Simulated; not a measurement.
# B2Te, PBE: a self-consistent calculation at fixed positions

Program: an electronic-structure code (development build), plane waves with its own PAW datasets. The cell is a known structure type with other elements put in, then strained and with its atoms displaced. It was generated, and needn't be a real material.

## Input

Lengths are in Å, energies in eV and positions fractional. Keys for the starting density, mixing and convergence are left out.

```yaml
crystal:
  lattice:
    - [1.811123, 3.121425, -0.033453]
    - [-1.765318, 3.094979, -0.004396]
    - [-0.036493, -0.027444, 4.399604]
  atoms:
    - { symbol: B, position: [0.330481, 0.34753, 0.49424] }
    - { symbol: B, position: [0.659162, 0.661326, 0.483152] }
    - { symbol: Te, position: [0.994808, 0.008838, 0.022489] }
kpoints:
  mp_grid: { grid: [6, 6, 4], shift: [0.5, 0.0, 0.5] }
magnetization:
  spin_polarized: false
scf:
  occupations: { method: fermi_dirac }
  lower_state_search: "off"
hamiltonian:
  pseudopotentials: { kind: paw }
  xc: pbe
basis:
  ecutwfc: 420
```

## Result

- Free energy: -7287.8417 eV per cell, -2429.2806 eV per atom (its zero depends on the PAW datasets)
- Energy extrapolated to zero smearing: -7287.8174 eV per cell
- Valence electrons: 22
- k-points at the start of the run: 72
- Spin: not polarised

Electrons near each atom are the smooth valence density's integral over a sphere (radii in Å: B 1.15, Te 1.40). The spheres may overlap, only waves up to 11 Å⁻¹ are summed, and the values aren't ionic charges.

| Atom | Electrons |
|---|---|
| B 1 | 2.39 |
| B 2 | 2.40 |
| Te 3 | 13.85 |

Long-wave Fourier components of the smooth valence density, as its integral over the cell times exp(-iG·r), in electrons:

| h k l | d, Å | Re | Im |
|---|---|---|---|
| 0 0 1 | 4.399 | 7.87 | -1.96 |
| 1 0 0 | 3.119 | 8.21 | 0.27 |
| 1 1 0 | 3.108 | 8.42 | -0.23 |
| 0 1 0 | 3.080 | 8.04 | -0.48 |
| 1 0 -1 | 2.569 | 8.81 | 1.35 |
| 1 1 -1 | 2.553 | 8.76 | 0.89 |
| 0 1 1 | 2.533 | 8.80 | -1.51 |
| 1 1 1 | 2.524 | 8.50 | -1.24 |
| 1 0 1 | 2.520 | 8.79 | -0.76 |
| 0 1 -1 | 2.514 | 8.75 | 0.58 |
| 0 0 2 | 2.200 | 7.88 | -1.74 |
| 1 0 -2 | 1.815 | 4.70 | 1.66 |
| 1 1 -2 | 1.806 | 4.77 | 1.38 |
| 2 1 0 | 1.804 | 5.43 | 0.06 |

This state isn't known to be the ground state.
